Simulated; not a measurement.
# F6AuO2, r2SCAN: a self-consistent calculation at fixed positions

Program: an electronic-structure code (development build), plane waves with its own PAW datasets. The cell is strained, with displaced atoms. It was generated, and needn't be a real material.

## Input

Lengths are in Å, energies in eV and positions fractional. Keys for the starting density, mixing and convergence are left out.

```yaml
crystal:
  lattice:
    - [4.93203, -0.000985, -0.007155]
    - [-1.042755, 4.892698, 0.022619]
    - [-0.062204, -1.001852, 4.906614]
  atoms:
    - { symbol: F, position: [0.300912, 0.948275, 0.186016] }
    - { symbol: F, position: [0.698942, 0.055523, 0.799473] }
    - { symbol: Au, position: [0.993763, 0.004915, 0.001051] }
    - { symbol: F, position: [0.219089, 0.307176, 0.903036] }
    - { symbol: F, position: [0.783845, 0.688196, 0.083702] }
    - { symbol: O, position: [0.470431, 0.558227, 0.426858] }
    - { symbol: O, position: [0.549824, 0.427175, 0.547172] }
    - { symbol: F, position: [0.089779, 0.755288, 0.679108] }
    - { symbol: F, position: [0.915587, 0.241668, 0.332982] }
kpoints:
  mp_grid: { grid: [4, 4, 4], shift: [0.0, 0.0, 0.5] }
magnetization:
  spin_polarized: false
scf:
  occupations: { method: cold, width: 0.0131 }
  lower_state_search: "off"
hamiltonian:
  pseudopotentials: { kind: paw }
  xc: r2scan
basis:
  ecutwfc: 500
```

## Result

- Free energy: -19142.2161 eV per cell, -2126.9129 eV per atom (its zero depends on the PAW datasets)
- Energy extrapolated to zero smearing: -19142.2159 eV per cell
- Valence electrons: 73
- k-points at the start of the run: 32
- Spin: not polarised

Electrons near each atom are the smooth valence density's integral over a sphere (radii in Å: F 0.96, Au 1.40, O 0.95). The spheres may overlap, only waves up to 11 Å⁻¹ are summed, and the values aren't ionic charges.

| Atom | Electrons |
|---|---|
| F 1 | 6.73 |
| F 2 | 6.74 |
| Au 3 | 19.07 |
| F 4 | 6.74 |
| F 5 | 6.74 |
| O 6 | 6.16 |
| O 7 | 6.16 |
| F 8 | 6.63 |
| F 9 | 6.65 |

Long-wave Fourier components of the smooth valence density, as the integral over the cell of the density times exp(-iG·r), in electrons:

| h k l | d, Å | Re | Im |
|---|---|---|---|
| 0 0 1 | 4.911 | 15.1 | 0.03 |
| 1 0 0 | 4.816 | 14.7 | 0.97 |
| 0 1 0 | 4.798 | 13.8 | -1.07 |
| 1 -1 0 | 3.837 | 17.4 | -0.05 |
| 0 1 -1 | 3.827 | 20.7 | 0.18 |
| 1 0 -1 | 3.538 | 16.5 | -1.13 |
| 1 0 1 | 3.347 | 16.4 | 0.21 |
| 1 -1 1 | 3.203 | 12.7 | -0.39 |
| 0 1 1 | 3.138 | 19.2 | 1.27 |
| 1 1 0 | 3.083 | 15.1 | -0.15 |
| 1 -1 -1 | 2.871 | 13.7 | 1.37 |
| 1 1 -1 | 2.825 | 11.1 | 0.71 |
| 0 0 2 | 2.455 | 5.73 | 0.81 |
| 1 1 1 | 2.440 | -24.6 | -0.70 |

This state isn't known to be the ground state.
